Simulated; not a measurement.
# Mg8Ca4Bi8, PBE: a self-consistent calculation at fixed positions

Program: an electronic-structure code (development build), plane waves with its own PAW datasets. The cell is a crystal's, with a point defect. It was generated, and needn't be a real material.

## Input

Lengths are in Å, energies in eV and positions fractional. Keys for the starting density, mixing and convergence are left out.

```yaml
crystal:
  lattice:
    - [2.407685, 4.174183, -7.840289]
    - [-4.82814, 8.360762, 0.00268]
    - [2.413126, 4.182348, 7.84632]
  atoms:
    - { symbol: Mg, position: [0.369808, 0.159389, 0.96835] }
    - { symbol: Mg, position: [0.356242, 0.661826, 0.991248] }
    - { symbol: Ca, position: [0.849834, 0.163639, 0.479936] }
    - { symbol: Mg, position: [0.853396, 0.673147, 0.485524] }
    - { symbol: Mg, position: [0.160259, 0.325846, 0.522136] }
    - { symbol: Mg, position: [0.153963, 0.832887, 0.542374] }
    - { symbol: Mg, position: [0.637489, 0.335224, 0.01421] }
    - { symbol: Mg, position: [0.633759, 0.831281, 0.012501] }
    - { symbol: Bi, position: [0.045389, 0.156041, 0.288789] }
    - { symbol: Bi, position: [0.041726, 0.663842, 0.285815] }
    - { symbol: Bi, position: [0.564834, 0.156054, 0.797982] }
    - { symbol: Bi, position: [0.538763, 0.665033, 0.779254] }
    - { symbol: Bi, position: [0.448027, 0.332606, 0.205724] }
    - { symbol: Bi, position: [0.441782, 0.844747, 0.19798] }
    - { symbol: Bi, position: [0.951542, 0.326194, 0.718493] }
    - { symbol: Bi, position: [0.960198, 0.826346, 0.714073] }
    - { symbol: Ca, position: [0.998996, 0.003103, 0.009161] }
    - { symbol: Mg, position: [0.0093, 0.505651, 0.002436] }
    - { symbol: Ca, position: [0.498734, 0.998613, 0.492024] }
    - { symbol: Ca, position: [0.50166, 0.494305, 0.501919] }
kpoints:
  mp_grid: { grid: [3, 2, 3], shift: [0.5, 0.0, 0.0] }
magnetization:
  spin_polarized: false
scf:
  occupations: { method: fermi_dirac }
  lower_state_search: "off"
hamiltonian:
  pseudopotentials: { kind: paw }
  xc: pbe
basis:
  ecutwfc: 420
```

## Result

- Free energy: -121839.5394 eV per cell, -6091.9770 eV per atom (its zero depends on the PAW datasets)
- Energy extrapolated to zero smearing: -121839.5340 eV per cell
- Valence electrons: 240
- k-points at the start of the run: 10
- Spin: not polarised

Electrons near each atom are the smooth valence density's integral over a sphere (radii in Å: Mg 1.40, Ca 1.40, Bi 1.40). The spheres may overlap, only waves up to 11 Å⁻¹ are summed, and the values aren't ionic charges.

| Atom | Electrons |
|---|---|
| Mg 1 | 8.85 |
| Mg 2 | 8.84 |
| Ca 3 | 8.56 |
| Mg 4 | 8.79 |
| Mg 5 | 8.79 |
| Mg 6 | 8.89 |
| Mg 7 | 8.84 |
| Mg 8 | 8.83 |
| Bi 9 | 13.02 |
| Bi 10 | 12.97 |
| Bi 11 | 13.03 |
| Bi 12 | 13.00 |
| Bi 13 | 13.03 |
| Bi 14 | 13.02 |
| Bi 15 | 12.99 |
| Bi 16 | 13.05 |
| Ca 17 | 8.36 |
| Mg 18 | 8.56 |
| Ca 19 | 8.33 |
| Ca 20 | 8.33 |

Long-wave Fourier components of the smooth valence density, as its integral over the cell times exp(-iG·r), in electrons:

| h k l | d, Å | Re | Im |
|---|---|---|---|
| 0 1 0 | 8.360 | 2.37 | 0.67 |
| 1 0 -1 | 7.843 | -10.4 | 0.04 |
| 0 1 1 | 7.380 | -1.01 | -1.11 |
| 0 0 1 | 7.377 | 3.64 | 2.06 |
| 1 1 0 | 7.374 | 1.45 | 2.11 |
| 1 0 0 | 7.370 | -1.68 | -1.94 |
| 1 1 -1 | 5.720 | -0.52 | -0.86 |
| 1 -1 -1 | 5.720 | -4.07 | 2.92 |
| 1 1 1 | 4.824 | 0.13 | 2.52 |
| 0 2 1 | 4.614 | 2.04 | -5.58 |
| 1 2 0 | 4.613 | 1.04 | -4.21 |
| 0 1 -1 | 4.612 | 0.62 | -0.48 |
| 1 -1 0 | 4.610 | -2.69 | -1.29 |
| 1 -1 -2 | 4.435 | 0.67 | 1.10 |

This state isn't known to be the ground state.
